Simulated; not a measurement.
# SrF6Cr, r2SCAN: a self-consistent calculation at fixed positions

Program: an electronic-structure code (development build), plane waves with its own PAW datasets. The cell is strained, with displaced atoms. It was generated, and needn't be a real material.

## Input

Lengths are in Å, energies in eV and positions fractional. Keys for the starting density, mixing and convergence are left out.

```yaml
crystal:
  lattice:
    - [3.508818, 2.058427, 2.217404]
    - [-3.477774, 2.001306, 2.22041]
    - [-0.033946, -4.060281, 2.219399]
  atoms:
    - { symbol: Sr, position: [0.494374, 0.496002, 0.463164] }
    - { symbol: F, position: [0.238405, 0.860963, 0.232465] }
    - { symbol: F, position: [0.244827, 0.252616, 0.855261] }
    - { symbol: F, position: [0.884287, 0.262081, 0.259595] }
    - { symbol: F, position: [0.734525, 0.115887, 0.765369] }
    - { symbol: F, position: [0.110144, 0.792413, 0.698372] }
    - { symbol: F, position: [0.723967, 0.717859, 0.115694] }
    - { symbol: Cr, position: [0.999589, 0.994066, 0.010666] }
kpoints:
  mp_grid: { grid: [4, 4, 4], shift: [0.0, 0.0, 0.5] }
magnetization:
  spin_polarized: false
scf:
  occupations: { method: fermi_dirac, width: 0.0332 }
  lower_state_search: "off"
hamiltonian:
  pseudopotentials: { kind: paw }
  xc: r2scan
basis:
  ecutwfc: 500
```

## Result

- Free energy: -11802.2147 eV per cell, -1475.2768 eV per atom (its zero depends on the PAW datasets)
- Energy extrapolated to zero smearing: -11802.1957 eV per cell
- Valence electrons: 66
- k-points at the start of the run: 32
- Spin: not polarised

Electrons near each atom are the smooth valence density's integral over a sphere (radii in Å: Sr 1.40, F 0.96, Cr 1.40). The spheres may overlap, only waves up to 11 Å⁻¹ are summed, and the values aren't ionic charges.

| Atom | Electrons |
|---|---|
| Sr 1 | 7.97 |
| F 2 | 6.86 |
| F 3 | 6.77 |
| F 4 | 6.80 |
| F 5 | 6.80 |
| F 6 | 6.78 |
| F 7 | 6.78 |
| Cr 8 | 16.55 |

Long-wave Fourier components of the smooth valence density, as its integral over the cell times exp(-iG·r), in electrons:

| h k l | d, Å | Re | Im |
|---|---|---|---|
| 1 0 0 | 4.497 | 13.2 | -0.09 |
| 0 0 1 | 4.494 | 12.2 | -1.69 |
| 0 1 0 | 4.466 | 13.0 | 0.52 |
| 1 0 -1 | 3.535 | 8.54 | 1.52 |
| 1 -1 0 | 3.493 | 12.0 | -1.56 |
| 0 1 -1 | 3.486 | 9.01 | -4.00 |
| 0 1 1 | 2.923 | 17.9 | 3.29 |
| 1 1 0 | 2.921 | 18.1 | -1.34 |
| 1 0 1 | 2.912 | 15.1 | 1.80 |
| 1 -1 -1 | 2.775 | 11.2 | 0.24 |
| 1 1 -1 | 2.769 | 12.3 | 0.65 |
| 1 -1 1 | 2.741 | 12.5 | 1.56 |
| 2 0 0 | 2.248 | -5.91 | -2.97 |
| 0 0 2 | 2.247 | -7.45 | -2.05 |

This state isn't known to be the ground state.
